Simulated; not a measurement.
# Rb3Au3Sb2, r2SCAN: a self-consistent calculation at fixed positions

Program: an electronic-structure code (development build), plane waves with its own PAW datasets. The cell is strained, with displaced atoms. It was generated, and needn't be a real material.

## Input

Lengths are in Å, energies in eV and positions fractional. Keys for the starting density, mixing and convergence are left out.

```yaml
crystal:
  lattice:
    - [3.125244, 5.594833, -0.098039]
    - [-3.030367, 5.540056, 0.002753]
    - [-3.175096, 1.766689, 7.059284]
  atoms:
    - { symbol: Rb, position: [0.51322, 0.996372, 0.515716] }
    - { symbol: Rb, position: [0.102894, 0.843294, 0.253697] }
    - { symbol: Rb, position: [0.890113, 0.202393, 0.713215] }
    - { symbol: Au, position: [0.503005, 0.517806, 0.991459] }
    - { symbol: Au, position: [0.950875, 0.521734, 0.006492] }
    - { symbol: Au, position: [0.499902, 0.999889, 0.959168] }
    - { symbol: Sb, position: [0.227042, 0.515102, 0.760382] }
    - { symbol: Sb, position: [0.756987, 0.492857, 0.256251] }
kpoints:
  mp_grid: { grid: [4, 4, 3], shift: [0.0, 0.0, 0.0] }
magnetization:
  spin_polarized: false
scf:
  occupations: { method: fermi_dirac, width: 0.0448 }
hamiltonian:
  pseudopotentials: { kind: paw }
  xc: r2scan
basis:
  ecutwfc: 500
```

## Result

- Free energy: -62325.6767 eV per cell, -7790.7096 eV per atom (its zero depends on the PAW datasets)
- Energy extrapolated to zero smearing: -62325.6767 eV per cell
- Valence electrons: 114
- k-points at the start of the run: 26
- Spin: not polarised

Electrons near each atom are the smooth valence density's integral over a sphere (radii in Å: Rb 1.40, Au 1.40, Sb 1.40). The spheres may overlap, only waves up to 11 Å⁻¹ are summed, and the values aren't ionic charges.

| Atom | Electrons |
|---|---|
| Rb 1 | 7.46 |
| Rb 2 | 7.49 |
| Rb 3 | 7.50 |
| Au 4 | 18.02 |
| Au 5 | 18.12 |
| Au 6 | 18.05 |
| Sb 7 | 13.42 |
| Sb 8 | 13.55 |

Long-wave Fourier components of the smooth valence density, as its integral over the cell times exp(-iG·r), in electrons:

| h k l | d, Å | Re | Im |
|---|---|---|---|
| 0 0 1 | 7.021 | 42.3 | 5.13 |
| 1 1 0 | 5.404 | -11.4 | -5.98 |
| 0 1 1 | 5.207 | -13.8 | 8.05 |
| 1 0 0 | 5.207 | -10.6 | 6.03 |
| 1 0 -1 | 4.896 | -27.1 | 7.60 |
| 1 1 1 | 4.887 | -28.8 | -7.71 |
| 0 1 0 | 4.730 | -27.4 | 3.80 |
| 1 1 -1 | 3.858 | 7.34 | 1.24 |
| 0 1 2 | 3.790 | 3.87 | 5.82 |
| 1 0 1 | 3.711 | 4.68 | -2.33 |
| 0 0 2 | 3.511 | 13.3 | 6.05 |
| 1 0 -2 | 3.388 | -27.5 | 13.6 |
| 1 1 2 | 3.332 | -24.6 | -7.29 |
| 0 1 -1 | 3.277 | -24.6 | 1.61 |

This state isn't known to be the ground state.
